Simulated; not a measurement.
# Co2RbO6Na7, PBE +U: a self-consistent calculation at fixed positions

Program: an electronic-structure code (development build), plane waves with its own PAW datasets. The cell is disordered. It was generated, and needn't be a real material.

## Input

Lengths are in Å, energies in eV and positions fractional. Keys for the starting density, mixing and convergence are left out.

```yaml
crystal:
  lattice:
    - [6.583173, -0.571871, 0.654396]
    - [0.492415, 6.227198, 0.159096]
    - [-0.89966, 0.438904, 6.401976]
  atoms:
    - { symbol: Co, position: [0.523483, 0.590357, 0.057089] }
    - { symbol: Co, position: [0.798416, 0.849218, 0.30263] }
    - { symbol: Rb, position: [0.969638, 0.370809, 0.65228] }
    - { symbol: O, position: [0.521731, 0.083945, 0.142975] }
    - { symbol: O, position: [0.81582, 0.683997, 0.997518] }
    - { symbol: O, position: [0.267397, 0.303091, 0.102944] }
    - { symbol: O, position: [0.342896, 0.895903, 0.105479] }
    - { symbol: Na, position: [0.151693, 0.043024, 0.345907] }
    - { symbol: Na, position: [0.458231, 0.698244, 0.441115] }
    - { symbol: Na, position: [0.75369, 0.903414, 0.699416] }
    - { symbol: Na, position: [0.80907, 0.286181, 0.117508] }
    - { symbol: Na, position: [0.532472, 0.241606, 0.454854] }
    - { symbol: O, position: [0.889746, 0.952909, 0.018457] }
    - { symbol: O, position: [0.116474, 0.060511, 0.960812] }
    - { symbol: Na, position: [0.103501, 0.610291, 0.20025] }
    - { symbol: Na, position: [0.231171, 0.775257, 0.795014] }
  symmetry: { detect: false, time_reversal: true }
kpoints:
  mp_grid: { grid: [3, 3, 3], shift: [0.5, 0.0, 0.5] }
magnetization:
  spin_polarized: true
scf:
  occupations: { method: gaussian, width: 0.0695 }
  lower_state_search: "off"
hamiltonian:
  pseudopotentials: { kind: paw }
  xc: pbe
  hubbard:
    projectors: all-electron-ortho-atomic
    sites: [{ species: Co, l: d, u_eff: 1.85 }]
basis:
  ecutwfc: 420
```

## Result

- Free energy: -27310.5684 eV per cell, -1706.9105 eV per atom (its zero depends on the PAW datasets)
- Energy extrapolated to zero smearing: -27310.5611 eV per cell
- Valence electrons: 142
- k-points at the start of the run: 14
- Spin: collinear
- Total spin moment of the cell: about 3.4 μB

Electrons near each atom are the smooth valence density's integral over a sphere (radii in Å: Co 1.39, Rb 1.40, O 0.95, Na 1.40). The spheres may overlap, only waves up to 11 Å⁻¹ are summed, and the values aren't ionic charges. The spin moments are the program's own, from other spheres that don't overlap.

| Atom | Electrons | Spin moment, μB |
|---|---|---|
| Co 1 | 16.15 | 1.86 |
| Co 2 | 16.33 | 1.70 |
| Rb 3 | 7.50 | 0.00 |
| O 4 | 5.39 | -0.16 |
| O 5 | 5.53 | 0.09 |
| O 6 | 5.38 | -0.25 |
| O 7 | 5.45 | -0.09 |
| Na 8 | 8.48 | 0.00 |
| Na 9 | 8.47 | 0.00 |
| Na 10 | 8.49 | 0.00 |
| Na 11 | 8.43 | 0.00 |
| Na 12 | 8.37 | 0.00 |
| O 13 | 5.51 | 0.05 |
| O 14 | 5.40 | -0.15 |
| Na 15 | 8.49 | 0.00 |
| Na 16 | 8.42 | 0.00 |

Long-wave Fourier components of the smooth valence density, as its integral over the cell times exp(-iG·r), in electrons:

| h k l | d, Å | Re | Im |
|---|---|---|---|
| 1 0 0 | 6.633 | -2.75 | 9.78 |
| 0 0 1 | 6.451 | 23.0 | -34.8 |
| 0 1 0 | 6.228 | 12.4 | 23.3 |
| 1 0 -1 | 4.734 | -2.98 | -9.96 |
| 0 1 1 | 4.675 | -4.50 | 2.44 |
| 1 -1 0 | 4.543 | 17.9 | 8.16 |
| 1 1 0 | 4.537 | 6.14 | 0.27 |
| 1 0 1 | 4.522 | 4.91 | 4.49 |
| 0 1 -1 | 4.309 | -8.70 | 8.44 |
| 1 -1 -1 | 3.885 | 11.2 | 9.50 |
| 1 1 1 | 3.761 | 15.1 | -5.88 |
| 1 1 -1 | 3.663 | 3.10 | -14.7 |
| 1 -1 1 | 3.565 | 3.06 | -12.9 |
| 2 0 0 | 3.317 | -4.59 | 3.78 |

This state isn't known to be the ground state.
